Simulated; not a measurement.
# MgCNi3, a composed functional: a self-consistent calculation at fixed positions

Program: an electronic-structure code (development build), plane waves with its own PAW datasets. The cell is a slab in vacuum. It was generated, and needn't be a real material.

## Input

Lengths are in Å, energies in eV and positions fractional. Keys for the starting density, mixing and convergence are left out.

```yaml
crystal:
  lattice:
    - [3.886357, 0.0, 0.0]
    - [0.041111, 3.925037, 0.0]
    - [0.0, 0.0, 18.97621921]
  atoms:
    - { symbol: Mg, position: [0.026484, 0.965122, 0.45484889] }
    - { symbol: C, position: [0.511008, 0.518057, 0.52795813] }
    - { symbol: Ni, position: [0.973717, 0.509184, 0.54268231] }
    - { symbol: Ni, position: [0.522806, 0.009132, 0.55207094] }
    - { symbol: Ni, position: [0.541826, 0.533329, 0.44792906] }
kpoints:
  mp_grid: { grid: [5, 5, 1], shift: [0.0, 0.0, 0.0] }
magnetization:
  spin_polarized: false
scf:
  occupations: { method: fermi_dirac }
  lower_state_search: "off"
hamiltonian:
  pseudopotentials: { kind: paw }
  xc: { exchange: { rpw86: 0.32, b88: 0.68 }, correlation: pbe }
efield:
  axis: 3
  dipole_correction: true
  amplitude: 0.288
basis:
  ecutwfc: 420
```

## Result

- Free energy: -19739.5196 eV per cell, -3947.9039 eV per atom (its zero depends on the PAW datasets)
- Energy extrapolated to zero smearing: -19739.4785 eV per cell
- Valence electrons: 68
- k-points at the start of the run: 13
- Spin: not polarised

Electrons near each atom are the smooth valence density's integral over a sphere (radii in Å: Mg 1.40, C 1.06, Ni 1.38). The spheres may overlap, only waves up to 11 Å⁻¹ are summed, and the values aren't ionic charges.

| Atom | Electrons |
|---|---|
| Mg 1 | 9.06 |
| C 2 | 4.47 |
| Ni 3 | 17.93 |
| Ni 4 | 17.66 |
| Ni 5 | 18.36 |

Long-wave Fourier components of the smooth valence density, as its integral over the cell times exp(-iG·r), in electrons:

| h k l | d, Å | Re | Im |
|---|---|---|---|
| 0 0 1 | 18.976 | -64.4 | 2.64 |
| 0 0 2 | 9.488 | 54.2 | -5.08 |
| 0 0 3 | 6.325 | -39.3 | 7.08 |
| 0 0 4 | 4.744 | 22.0 | -8.41 |
| 0 1 0 | 3.925 | -9.99 | 5.24 |
| 1 0 0 | 3.886 | -9.71 | 7.46 |
| 0 1 1 | 3.844 | 11.1 | -2.03 |
| 0 1 -1 | 3.844 | 8.18 | -7.91 |
| 1 0 1 | 3.807 | 8.37 | -5.89 |
| 1 0 -1 | 3.807 | 9.37 | -8.24 |
| 0 0 5 | 3.795 | -4.74 | 8.95 |
| 0 1 2 | 3.627 | -11.4 | -1.03 |
| 0 1 -2 | 3.627 | -5.91 | 9.49 |
| 1 0 2 | 3.596 | -5.56 | 3.68 |

This state isn't known to be the ground state.
